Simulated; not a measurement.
# VO2, a composed functional: a self-consistent calculation at fixed positions

Program: an electronic-structure code (development build), plane waves with its own PAW datasets. The cell is a known structure type with other elements put in, at an estimated volume. It was generated, and needn't be a real material.

## Input

Lengths are in Å, energies in eV and positions fractional. Keys for the starting density, mixing and convergence are left out.

```yaml
crystal:
  lattice:
    - [0.0, 2.399815, 2.399815]
    - [2.399815, 0.0, 2.399815]
    - [2.399815, 2.399815, 0.0]
  atoms:
    - { symbol: V, position: [0.0, 0.0, 0.0], spin: 2.0 }
    - { symbol: O, position: [0.25, 0.25, 0.25], spin: 0.0 }
    - { symbol: O, position: [0.75, 0.75, 0.75], spin: 0.0 }
kpoints:
  mp_grid: { grid: [6, 6, 6], shift: [0, 0, 0] }
magnetization:
  spin_polarized: true
scf:
  occupations: { method: fermi_dirac, width: 0.0655 }
hamiltonian:
  pseudopotentials: { kind: paw }
  xc: { preset: r2scan0, exx: 0.197 }
basis:
  ecutwfc: 500
```

## Result

- Free energy: -4053.6954 eV per cell, -1351.2318 eV per atom (its zero depends on the PAW datasets)
- Energy extrapolated to zero smearing: -4053.6954 eV per cell
- Valence electrons: 25
- k-points at the start of the run: 16
- Spin: collinear
- Total spin moment of the cell: about 1.0 μB

Electrons near each atom are the smooth valence density's integral over a sphere (radii in Å: V 1.40, O 0.95). The spheres may overlap, only waves up to 11 Å⁻¹ are summed, and the values aren't ionic charges. The spin moments are the program's own, from other spheres that don't overlap.

| Atom | Electrons | Spin moment, μB |
|---|---|---|
| V 1 | 12.50 | 0.97 |
| O 2 | 5.77 | -0.08 |
| O 3 | 5.77 | -0.08 |

Long-wave Fourier components of the smooth valence density, as its integral over the cell times exp(-iG·r), in electrons:

| h k l | d, Å | Re | Im |
|---|---|---|---|
| 0 0 1 | 2.771 | 7.65 | 0.00 |
| 0 1 0 | 2.771 | 7.65 | 0.00 |
| 1 0 0 | 2.771 | 7.65 | 0.00 |
| 1 1 1 | 2.771 | 7.65 | 0.00 |
| 0 1 1 | 2.400 | -0.86 | 0.00 |
| 1 0 1 | 2.400 | -0.86 | 0.00 |
| 1 1 0 | 2.400 | -0.71 | 0.00 |
| 1 2 1 | 1.697 | 9.27 | 0.00 |
| 2 1 1 | 1.697 | 9.27 | 0.00 |
| 0 1 -1 | 1.697 | 9.27 | 0.00 |
| 1 0 -1 | 1.697 | 9.27 | 0.00 |
| 1 1 2 | 1.697 | 9.05 | 0.00 |
| 1 -1 0 | 1.697 | 9.05 | 0.00 |
| 0 1 2 | 1.447 | 3.36 | 0.00 |

This state isn't known to be the ground state. A hybrid can settle in a wrong state on a partly filled d or f shell, so these values are doubtful.
